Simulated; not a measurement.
# Gd2Mn2Si2, PBE +U: a self-consistent calculation at fixed positions

Program: an electronic-structure code (development build), plane waves with its own PAW datasets. The cell matches entry 1521339 of the Crystallography Open Database, at 0.993 times its volume per atom.

## Input

Lengths are in Å, energies in eV and positions fractional. Keys for the starting density, mixing and convergence are left out.

```yaml
crystal:
  lattice:
    - [4.00613014, 0.0, 0.0]
    - [0.0, 4.00613014, 0.0]
    - [0.0, 0.0, 7.14240334]
  atoms:
    - { symbol: Gd, position: [0.25, 0.25, 0.661], spin: 7.0 }
    - { symbol: Gd, position: [0.75, 0.75, 0.339], spin: 7.0 }
    - { symbol: Mn, position: [0.75, 0.25, 0.0], spin: 4.5 }
    - { symbol: Mn, position: [0.25, 0.75, 0.0], spin: 4.5 }
    - { symbol: Si, position: [0.25, 0.25, 0.22], spin: 0.0 }
    - { symbol: Si, position: [0.75, 0.75, 0.78], spin: 0.0 }
kpoints:
  mp_grid: { grid: [5, 5, 3], shift: [0.5, 0.5, 0.0] }
magnetization:
  spin_polarized: true
scf:
  occupations: { method: fermi_dirac }
hamiltonian:
  pseudopotentials: { kind: paw }
  xc: pbe
  hubbard:
    projectors: all-electron-ortho-atomic
    sites:
      - { species: Gd, l: f, u_eff: 2.16 }
      - { species: Mn, l: d, u_eff: 4.91 }
basis:
  ecutwfc: 420
```

## Result

- Free energy: -27732.2015 eV per cell, -4622.0336 eV per atom (its zero depends on the PAW datasets)
- Energy extrapolated to zero smearing: -27732.1605 eV per cell
- Valence electrons: 74
- k-points at the start of the run: 38 (the crystal's symmetry wasn't imposed)
- Spin: collinear
- Total spin moment of the cell: about 15.6 μB

Electrons near each atom are the smooth valence density's integral over a sphere (radii in Å: Gd 1.40, Mn 1.40, Si 1.40). The spheres may overlap, only waves up to 11 Å⁻¹ are summed, and the values aren't ionic charges. The spin moments are the program's own, from other spheres that don't overlap.

| Atom | Electrons | Spin moment, μB |
|---|---|---|
| Gd 1 | 15.80 | 7.24 |
| Gd 2 | 15.80 | 7.24 |
| Mn 3 | 14.36 | 4.13 |
| Mn 4 | 14.39 | -4.06 |
| Si 5 | 3.61 | -0.04 |
| Si 6 | 3.61 | -0.04 |

Long-wave Fourier components of the smooth valence density, as its integral over the cell times exp(-iG·r), in electrons:

| h k l | d, Å | Re | Im |
|---|---|---|---|
| 0 0 1 | 7.142 | 12.0 | 0.00 |
| 0 0 2 | 3.571 | 8.96 | 0.00 |
| 0 1 1 | 3.494 | 16.7 | 0.04 |
| 0 1 -1 | 3.494 | -16.7 | 0.04 |
| 1 0 1 | 3.494 | 16.7 | -0.04 |
| 1 0 -1 | 3.494 | -16.7 | -0.04 |
| 1 1 0 | 2.833 | -1.61 | 0.00 |
| 1 -1 0 | 2.833 | 1.61 | 0.00 |
| 0 1 2 | 2.666 | -17.3 | 0.00 |
| 0 1 -2 | 2.666 | 17.3 | 0.00 |
| 1 0 2 | 2.666 | -17.3 | 0.00 |
| 1 0 -2 | 2.666 | 17.3 | 0.00 |
| 1 1 1 | 2.633 | 28.4 | 0.00 |
| 1 1 -1 | 2.633 | 28.4 | 0.00 |

This state isn't known to be the ground state.
